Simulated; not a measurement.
# PdRb2Pb6, r2SCAN: a self-consistent calculation at fixed positions

Program: an electronic-structure code (development build), plane waves with its own PAW datasets. The cell is a known structure type with other elements put in, at an estimated volume. It was generated, and needn't be a real material.

## Input

Lengths are in Å, energies in eV and positions fractional. Keys for the starting density, mixing and convergence are left out.

```yaml
crystal:
  lattice:
    - [0.0, 5.05457, 5.05457]
    - [5.05457, 0.0, 5.05457]
    - [5.05457, 5.05457, 0.0]
  atoms:
    - { symbol: Pd, position: [0.0, 0.0, 0.0] }
    - { symbol: Rb, position: [0.25, 0.25, 0.25] }
    - { symbol: Rb, position: [0.75, 0.75, 0.75] }
    - { symbol: Pb, position: [0.75, 0.25, 0.25] }
    - { symbol: Pb, position: [0.25, 0.75, 0.25] }
    - { symbol: Pb, position: [0.25, 0.75, 0.75] }
    - { symbol: Pb, position: [0.75, 0.25, 0.75] }
    - { symbol: Pb, position: [0.25, 0.25, 0.75] }
    - { symbol: Pb, position: [0.75, 0.75, 0.25] }
kpoints:
  mp_grid: { grid: [3, 3, 3], shift: [0.0, 0.0, 0.0] }
magnetization:
  spin_polarized: false
scf:
  occupations: { method: fermi_dirac }
  lower_state_search: "off"
hamiltonian:
  pseudopotentials: { kind: paw }
  xc: r2scan
basis:
  ecutwfc: 500
```

## Result

- Free energy: -85066.1743 eV per cell, -9451.7971 eV per atom (its zero depends on the PAW datasets)
- Energy extrapolated to zero smearing: -85066.1360 eV per cell
- Valence electrons: 120
- k-points at the start of the run: 4
- Spin: not polarised

Electrons near each atom are the smooth valence density's integral over a sphere (radii in Å: Pd 1.40, Rb 1.40, Pb 1.40). The spheres may overlap, only waves up to 11 Å⁻¹ are summed, and the values aren't ionic charges.

| Atom | Electrons |
|---|---|
| Pd 1 | 17.97 |
| Rb 2 | 7.54 |
| Rb 3 | 7.54 |
| Pb 4 | 12.10 |
| Pb 5 | 12.10 |
| Pb 6 | 12.10 |
| Pb 7 | 12.10 |
| Pb 8 | 12.10 |
| Pb 9 | 12.10 |

Long-wave Fourier components of the smooth valence density, as its integral over the cell times exp(-iG·r), in electrons:

| h k l | d, Å | Re | Im |
|---|---|---|---|
| 0 0 1 | 5.837 | 15.8 | 0.00 |
| 0 1 0 | 5.837 | 15.8 | 0.00 |
| 1 0 0 | 5.837 | 15.8 | 0.00 |
| 1 1 1 | 5.837 | 15.8 | 0.00 |
| 0 1 1 | 5.055 | 24.2 | 0.00 |
| 1 0 1 | 5.055 | 24.2 | 0.00 |
| 1 1 0 | 5.055 | 24.2 | 0.00 |
| 0 1 -1 | 3.574 | 5.69 | 0.00 |
| 1 0 -1 | 3.574 | 5.69 | 0.00 |
| 1 1 2 | 3.574 | 5.69 | 0.00 |
| 1 2 1 | 3.574 | 5.69 | 0.00 |
| 1 -1 0 | 3.574 | 5.69 | 0.00 |
| 2 1 1 | 3.574 | 5.69 | 0.00 |
| 0 1 2 | 3.048 | 11.9 | 0.00 |

This state isn't known to be the ground state.
